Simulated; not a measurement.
# NaBeH3, PBE: a self-consistent calculation at fixed positions

Program: an electronic-structure code (development build), plane waves with its own PAW datasets. The cell is strained, with displaced atoms. It was generated, and needn't be a real material.

## Input

Lengths are in Å, energies in eV and positions fractional. Keys for the starting density, mixing and convergence are left out.

```yaml
crystal:
  lattice:
    - [3.210301, 0.034255, 0.039542]
    - [0.034255, 3.381856, -0.045465]
    - [0.039542, -0.045465, 3.277889]
  atoms:
    - { symbol: Na, position: [0.514211, 0.491003, 0.469588] }
    - { symbol: Be, position: [0.969073, 0.995439, 0.049807] }
    - { symbol: H, position: [0.003485, 0.970215, 0.502549] }
    - { symbol: H, position: [0.493902, 0.01231, 0.024191] }
    - { symbol: H, position: [0.976943, 0.460142, 0.990544] }
kpoints:
  mp_grid: { grid: [6, 5, 6], shift: [0.0, 0.0, 0.0] }
magnetization:
  spin_polarized: false
scf:
  occupations: { method: cold, width: 0.1581 }
  lower_state_search: "off"
hamiltonian:
  pseudopotentials: { kind: paw }
  xc: pbe
basis:
  ecutwfc: 420
```

## Result

- Free energy: -1626.8542 eV per cell, -325.3708 eV per atom (its zero depends on the PAW datasets)
- Energy extrapolated to zero smearing: -1626.8542 eV per cell
- Valence electrons: 14
- k-points at the start of the run: 92
- Spin: not polarised

Electrons near each atom are the smooth valence density's integral over a sphere (radii in Å: Na 1.40, Be 1.31, H 0.66). The spheres may overlap, only waves up to 11 Å⁻¹ are summed, and the values aren't ionic charges.

| Atom | Electrons |
|---|---|
| Na 1 | 8.49 |
| Be 2 | 2.25 |
| H 3 | 0.72 |
| H 4 | 0.73 |
| H 5 | 0.71 |

Long-wave Fourier components of the smooth valence density, as its integral over the cell times exp(-iG·r), in electrons:

| h k l | d, Å | Re | Im |
|---|---|---|---|
| 0 1 0 | 3.380 | -5.42 | -0.50 |
| 0 0 1 | 3.276 | -5.36 | -1.64 |
| 1 0 0 | 3.209 | -5.41 | 0.84 |
| 0 1 -1 | 2.386 | 5.50 | -0.91 |
| 1 1 0 | 2.353 | 5.53 | -0.26 |
| 1 0 1 | 2.321 | 5.39 | 0.76 |
| 0 1 1 | 2.321 | 5.28 | 0.89 |
| 1 -1 0 | 2.303 | 5.34 | -0.89 |
| 1 0 -1 | 2.265 | 5.09 | -1.51 |
| 1 -1 1 | 1.917 | -6.53 | -0.08 |
| 1 1 -1 | 1.912 | -6.37 | 0.88 |
| 1 1 1 | 1.910 | -6.38 | -1.03 |
| 1 -1 -1 | 1.852 | -6.02 | 1.77 |
| 0 2 0 | 1.690 | 5.57 | 0.78 |

This state isn't known to be the ground state.
